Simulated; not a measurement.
# InS4NaLi2, PBE: a self-consistent calculation at fixed positions

Program: an electronic-structure code (development build), plane waves with its own PAW datasets. The cell is a known structure type with other elements put in, then strained and with its atoms displaced. It was generated, and needn't be a real material.

## Input

Lengths are in Å, energies in eV and positions fractional. Keys for the starting density, mixing and convergence are left out.

```yaml
crystal:
  lattice:
    - [-3.448421, 3.152236, 3.575008]
    - [3.700185, -3.456728, 4.0445]
    - [3.318896, 3.327203, -3.832006]
  atoms:
    - { symbol: In, position: [0.5266, 0.493682, 0.004793] }
    - { symbol: S, position: [0.109141, 0.53542, 0.974153] }
    - { symbol: S, position: [0.480844, 0.475924, 0.642153] }
    - { symbol: S, position: [0.538384, 0.136847, 0.979486] }
    - { symbol: S, position: [0.853745, 0.834348, 0.385008] }
    - { symbol: Na, position: [0.985487, 0.993528, 0.976654] }
    - { symbol: Li, position: [0.733062, 0.230201, 0.445782] }
    - { symbol: Li, position: [0.249697, 0.767639, 0.498694] }
kpoints:
  mp_grid: { grid: [4, 4, 4], shift: [0.0, 0.0, 0.5] }
magnetization:
  spin_polarized: false
scf:
  occupations: { method: fermi_dirac }
  lower_state_search: "off"
hamiltonian:
  pseudopotentials: { kind: paw }
  xc: pbe
basis:
  ecutwfc: 420
```

## Result

- Free energy: -11104.3348 eV per cell, -1388.0418 eV per atom (its zero depends on the PAW datasets)
- Energy extrapolated to zero smearing: -11104.2120 eV per cell
- Valence electrons: 52
- k-points at the start of the run: 32
- Spin: not polarised

Electrons near each atom are the smooth valence density's integral over a sphere (radii in Å: In 1.40, S 1.32, Na 1.40, Li 1.40). The spheres may overlap, only waves up to 11 Å⁻¹ are summed, and the values aren't ionic charges.

| Atom | Electrons |
|---|---|
| In 1 | 12.37 |
| S 2 | 5.17 |
| S 3 | 5.50 |
| S 4 | 5.38 |
| S 5 | 5.51 |
| Na 6 | 8.16 |
| Li 7 | 2.67 |
| Li 8 | 2.74 |

Long-wave Fourier components of the smooth valence density, as its integral over the cell times exp(-iG·r), in electrons:

| h k l | d, Å | Re | Im |
|---|---|---|---|
| 0 1 0 | 5.312 | -5.82 | 0.75 |
| 0 1 -1 | 5.121 | -6.14 | -1.21 |
| 1 0 -1 | 4.998 | -6.31 | 2.26 |
| 1 -1 0 | 4.833 | 14.3 | -3.21 |
| 1 0 0 | 4.742 | -5.08 | 3.63 |
| 0 0 1 | 4.669 | 15.8 | 1.82 |
| 1 1 -1 | 3.796 | 6.33 | -0.68 |
| 1 -1 -1 | 3.502 | 9.07 | -2.29 |
| 1 -1 1 | 3.231 | 8.76 | -0.12 |
| 0 2 -1 | 3.142 | 18.1 | -10.1 |
| 1 -2 0 | 2.988 | -0.60 | -3.40 |
| 1 1 -2 | 2.968 | 17.1 | 5.89 |
| 1 1 0 | 2.923 | 16.2 | 7.47 |
| 1 -2 1 | 2.865 | 0.99 | -0.80 |

This state isn't known to be the ground state.
